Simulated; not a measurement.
# NBiCa3, PBE: a self-consistent calculation at fixed positions

Program: an electronic-structure code (development build), plane waves with its own PAW datasets. The cell is strained, with displaced atoms. It was generated, and needn't be a real material.

## Input

Lengths are in Å, energies in eV and positions fractional. Keys for the starting density, mixing and convergence are left out.

```yaml
crystal:
  lattice:
    - [4.868708, 0.212608, -0.064924]
    - [0.212608, 4.925605, 0.030694]
    - [-0.064924, 0.030694, 4.860082]
  atoms:
    - { symbol: "N", position: [0.495469, 0.495759, 0.470934] }
    - { symbol: Bi, position: [0.986532, 0.99455, 0.002853] }
    - { symbol: Ca, position: [0.975909, 0.503409, 0.489282] }
    - { symbol: Ca, position: [0.517388, 0.008962, 0.489114] }
    - { symbol: Ca, position: [0.496339, 0.484559, 0.967537] }
kpoints:
  mp_grid: { grid: [4, 4, 4], shift: [0.0, 0.0, 0.0] }
magnetization:
  spin_polarized: false
scf:
  occupations: { method: fermi_dirac }
  lower_state_search: "off"
hamiltonian:
  pseudopotentials: { kind: paw }
  xc: pbe
basis:
  ecutwfc: 420
```

## Result

- Free energy: -18235.9233 eV per cell, -3647.1847 eV per atom (its zero depends on the PAW datasets)
- Energy extrapolated to zero smearing: -18235.9209 eV per cell
- Valence electrons: 50
- k-points at the start of the run: 36
- Spin: not polarised

Electrons near each atom are the smooth valence density's integral over a sphere (radii in Å: N 1.02, Bi 1.40, Ca 1.40). The spheres may overlap, only waves up to 11 Å⁻¹ are summed, and the values aren't ionic charges.

| Atom | Electrons |
|---|---|
| N 1 | 4.74 |
| Bi 2 | 13.02 |
| Ca 3 | 8.56 |
| Ca 4 | 8.55 |
| Ca 5 | 8.56 |

Long-wave Fourier components of the smooth valence density, as its integral over the cell times exp(-iG·r), in electrons:

| h k l | d, Å | Re | Im |
|---|---|---|---|
| 0 1 0 | 4.911 | -0.63 | -0.74 |
| 0 0 1 | 4.858 | -0.71 | -0.54 |
| 1 0 0 | 4.854 | -0.75 | 2.67 |
| 1 1 0 | 3.613 | 7.28 | 2.37 |
| 1 0 -1 | 3.482 | 6.89 | -0.18 |
| 0 1 1 | 3.479 | 7.15 | -0.67 |
| 0 1 -1 | 3.429 | 6.85 | 0.74 |
| 1 0 1 | 3.387 | 6.94 | -1.56 |
| 1 -1 0 | 3.311 | 6.62 | -0.72 |
| 1 1 -1 | 2.913 | 20.4 | 0.08 |
| 1 1 1 | 2.885 | 20.1 | 2.24 |
| 1 -1 -1 | 2.773 | 19.4 | -0.43 |
| 1 -1 1 | 2.701 | 19.0 | 1.61 |
| 0 2 0 | 2.456 | 22.8 | 0.77 |

This state isn't known to be the ground state.
